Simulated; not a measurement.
# As2O8Tb2, r2SCAN: a self-consistent calculation at fixed positions

Program: an electronic-structure code (development build), plane waves with its own PAW datasets. The cell matches entry 2106429 of the Crystallography Open Database, at 0.977 times its volume per atom.

## Input

Lengths are in Å, energies in eV and positions fractional. Keys for the starting density, mixing and convergence are left out.

```yaml
crystal:
  lattice:
    - [-3.517105, 3.517105, 3.135135]
    - [3.517105, -3.517105, 3.135135]
    - [3.517105, 3.517105, -3.135135]
  atoms:
    - { symbol: As, position: [0.5, 0.5, 0.0] }
    - { symbol: As, position: [0.25, 0.75, 0.5] }
    - { symbol: O, position: [0.511, 0.33, 0.181] }
    - { symbol: O, position: [0.08, 0.399, 0.319] }
    - { symbol: O, position: [0.149, 0.33, 0.819] }
    - { symbol: O, position: [0.08, 0.761, 0.681] }
    - { symbol: O, position: [0.239, 0.92, 0.319] }
    - { symbol: O, position: [0.67, 0.489, 0.819] }
    - { symbol: O, position: [0.601, 0.92, 0.681] }
    - { symbol: O, position: [0.67, 0.851, 0.181] }
    - { symbol: Tb, position: [0.0, 0.0, 0.0] }
    - { symbol: Tb, position: [0.75, 0.25, 0.5] }
kpoints:
  mp_grid: { grid: [4, 4, 4], shift: [0.0, 0.0, 0.0] }
magnetization:
  spin_polarized: false
scf:
  occupations: { method: gaussian, width: 0.0152 }
  lower_state_search: standard
hamiltonian:
  pseudopotentials: { kind: paw }
  xc: r2scan
basis:
  ecutwfc: 500
```

## Result

- Free energy: -34189.5917 eV per cell, -2849.1326 eV per atom (its zero depends on the PAW datasets)
- Energy extrapolated to zero smearing: -34189.5917 eV per cell
- Valence electrons: 116
- k-points at the start of the run: 36 (the crystal's symmetry wasn't imposed)
- Spin: not polarised

Electrons near each atom are the smooth valence density's integral over a sphere (radii in Å: As 1.40, O 0.95, Tb 1.40). The spheres may overlap, only waves up to 11 Å⁻¹ are summed, and the values aren't ionic charges.

| Atom | Electrons |
|---|---|
| As 1 | 17.26 |
| As 2 | 17.26 |
| O 3 | 5.88 |
| O 4 | 5.88 |
| O 5 | 5.88 |
| O 6 | 5.88 |
| O 7 | 5.88 |
| O 8 | 5.88 |
| O 9 | 5.88 |
| O 10 | 5.88 |
| Tb 11 | 16.75 |
| Tb 12 | 16.75 |

Long-wave Fourier components of the smooth valence density, as its integral over the cell times exp(-iG·r), in electrons:

| h k l | d, Å | Re | Im |
|---|---|---|---|
| 0 1 0 | 4.681 | 0.83 | -0.83 |
| 0 1 -1 | 4.681 | 0.83 | 0.85 |
| 1 0 0 | 4.681 | 0.85 | 0.83 |
| 1 0 -1 | 4.681 | 0.83 | -0.83 |
| 1 -1 1 | 3.517 | 53.8 | -0.04 |
| 1 -1 -1 | 3.517 | 53.8 | 0.00 |
| 1 1 -1 | 3.135 | 0.00 | 0.02 |
| 0 1 1 | 2.812 | -5.56 | -5.58 |
| 0 1 -2 | 2.812 | -5.56 | 5.60 |
| 1 0 1 | 2.812 | -5.60 | 5.56 |
| 1 0 -2 | 2.812 | -5.58 | -5.56 |
| 1 -2 0 | 2.812 | -5.58 | 5.56 |
| 1 -2 1 | 2.812 | -5.56 | -5.60 |
| 2 -1 0 | 2.812 | -5.60 | 5.56 |

This state isn't known to be the ground state.
